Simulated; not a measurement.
# O3NdCr, r2SCANh: a self-consistent calculation at fixed positions

Program: an electronic-structure code (development build), plane waves with its own PAW datasets. The cell matches entry 4124864 of the Crystallography Open Database, at 1.028 times its volume per atom.

## Input

Lengths are in Å, energies in eV and positions fractional. Keys for the starting density, mixing and convergence are left out.

```yaml
crystal:
  lattice:
    - [3.925402, 0.0, 0.0]
    - [0.0, 3.925402, 0.0]
    - [0.0, 0.0, 3.925402]
  atoms:
    - { symbol: O, position: [0.5, 0.5, 0.0] }
    - { symbol: O, position: [0.0, 0.5, 0.5] }
    - { symbol: O, position: [0.5, 0.0, 0.5] }
    - { symbol: Nd, position: [0.0, 0.0, 0.0] }
    - { symbol: Cr, position: [0.5, 0.5, 0.5] }
kpoints:
  mp_grid: { grid: [3, 3, 3], shift: [0, 0, 0] }
magnetization:
  spin_polarized: false
scf:
  occupations: { method: fermi_dirac, width: 0.0106 }
hamiltonian:
  pseudopotentials: { kind: paw }
  xc: r2scanh
basis:
  ecutwfc: 500
```

## Result

The hybrid ran on the mesh above. Its free energy and density were then corrected to a 5×5×5 mesh, by adding the change that an r2SCAN run showed between the two meshes.

- Free energy: -12432.6812 eV per cell, -2486.5362 eV per atom (its zero depends on the PAW datasets)
- Valence electrons: 46
- Spin: not polarised

Electrons near each atom are the smooth valence density's integral over a sphere (radii in Å: O 0.95, Nd 1.40, Cr 1.40). The spheres may overlap, only waves up to 11 Å⁻¹ are summed, and the values aren't ionic charges.

| Atom | Electrons |
|---|---|
| O 1 | 5.73 |
| O 2 | 5.73 |
| O 3 | 5.73 |
| Nd 4 | 11.32 |
| Cr 5 | 14.28 |

Long-wave Fourier components of the smooth valence density, as the integral over the cell of the density times exp(-iG·r), in electrons:

| h k l | d, Å | Re | Im |
|---|---|---|---|
| 0 0 1 | 3.925 | -7.27 | 0.00 |
| 0 1 0 | 3.925 | -7.29 | 0.00 |
| 1 0 0 | 3.925 | -7.27 | 0.00 |
| 0 1 1 | 2.776 | 10.3 | 0.00 |
| 0 1 -1 | 2.776 | 10.4 | 0.00 |
| 1 0 1 | 2.776 | 10.3 | 0.00 |
| 1 0 -1 | 2.776 | 10.4 | 0.00 |
| 1 1 0 | 2.776 | 10.4 | 0.00 |
| 1 -1 0 | 2.776 | 10.3 | 0.00 |
| 1 1 1 | 2.266 | 7.49 | 0.00 |
| 1 1 -1 | 2.266 | 7.42 | 0.00 |
| 1 -1 1 | 2.266 | 7.47 | 0.00 |
| 1 -1 -1 | 2.266 | 7.46 | 0.00 |
| 0 0 2 | 1.963 | 18.2 | 0.00 |

A later search on this cell and these settings reached a lower state, so the state above isn't the ground state. Spin polarisation was switched off, and a magnetic state may lie much lower.
